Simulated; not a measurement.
# Nd2Ir2K2O6, r2SCAN: a self-consistent calculation at fixed positions

Program: an electronic-structure code (development build), plane waves with its own PAW datasets. The cell is a known structure type with other elements put in, at an estimated volume. It was generated, and needn't be a real material.

## Input

Lengths are in Å, energies in eV and positions fractional. Keys for the starting density, mixing and convergence are left out.

```yaml
crystal:
  lattice:
    - [0.0, 3.897938, 0.0]
    - [6.524876, -1.948969, 0.0]
    - [1.881622, 0.0, -7.037051]
  atoms:
    - { symbol: Nd, position: [0.65034, 0.30068, 0.92053] }
    - { symbol: Nd, position: [0.34966, 0.69932, 0.07947] }
    - { symbol: Ir, position: [0.00657, 0.01314, 0.22218] }
    - { symbol: Ir, position: [0.99343, 0.98686, 0.77782] }
    - { symbol: K, position: [0.35705, 0.7141, 0.56401] }
    - { symbol: K, position: [0.64295, 0.2859, 0.43599] }
    - { symbol: O, position: [0.8318, 0.6636, 0.8674] }
    - { symbol: O, position: [0.1682, 0.3364, 0.1326] }
    - { symbol: O, position: [0.4937, 0.9874, 0.8019] }
    - { symbol: O, position: [0.5063, 0.0126, 0.1981] }
    - { symbol: O, position: [0.1516, 0.3032, 0.7212] }
    - { symbol: O, position: [0.8484, 0.6968, 0.2788] }
kpoints:
  mp_grid: { grid: [5, 3, 3], shift: [0.0, 0.0, 0.5] }
magnetization:
  spin_polarized: false
scf:
  occupations: { method: fermi_dirac, width: 0.016 }
  lower_state_search: standard
hamiltonian:
  pseudopotentials: { kind: paw }
  xc: r2scan
basis:
  ecutwfc: 500
```

## Result

- Free energy: -45087.3747 eV per cell, -3757.2812 eV per atom (its zero depends on the PAW datasets)
- Energy extrapolated to zero smearing: -45087.3664 eV per cell
- Valence electrons: 116
- k-points at the start of the run: 23
- Spin: not polarised

Electrons near each atom are the smooth valence density's integral over a sphere (radii in Å: Nd 1.40, Ir 1.40, K 1.40, O 0.95). The spheres may overlap, only waves up to 11 Å⁻¹ are summed, and the values aren't ionic charges.

| Atom | Electrons |
|---|---|
| Nd 1 | 11.59 |
| Nd 2 | 11.59 |
| Ir 3 | 16.43 |
| Ir 4 | 16.43 |
| K 5 | 7.91 |
| K 6 | 7.91 |
| O 7 | 5.71 |
| O 8 | 5.71 |
| O 9 | 5.84 |
| O 10 | 5.84 |
| O 11 | 5.71 |
| O 12 | 5.71 |

Long-wave Fourier components of the smooth valence density, as its integral over the cell times exp(-iG·r), in electrons:

| h k l | d, Å | Re | Im |
|---|---|---|---|
| 0 0 1 | 7.037 | 20.9 | 0.00 |
| 0 1 0 | 6.303 | 20.8 | 0.00 |
| 0 1 1 | 5.446 | 6.65 | 0.00 |
| 0 1 -1 | 4.188 | -1.37 | 0.00 |
| 1 0 0 | 3.724 | 7.62 | 0.00 |
| 1 -1 0 | 3.724 | 7.62 | 0.00 |
| 0 0 2 | 3.518 | -22.3 | 0.00 |
| 0 1 2 | 3.478 | -21.6 | 0.00 |
| 1 0 1 | 3.401 | 0.23 | 0.00 |
| 1 -1 -1 | 3.401 | 0.23 | 0.00 |
| 0 2 1 | 3.201 | -2.80 | 0.00 |
| 1 0 -1 | 3.192 | 2.79 | 0.00 |
| 1 -1 1 | 3.192 | 2.79 | 0.00 |
| 0 2 0 | 3.152 | -2.50 | 0.00 |

This state isn't known to be the ground state.
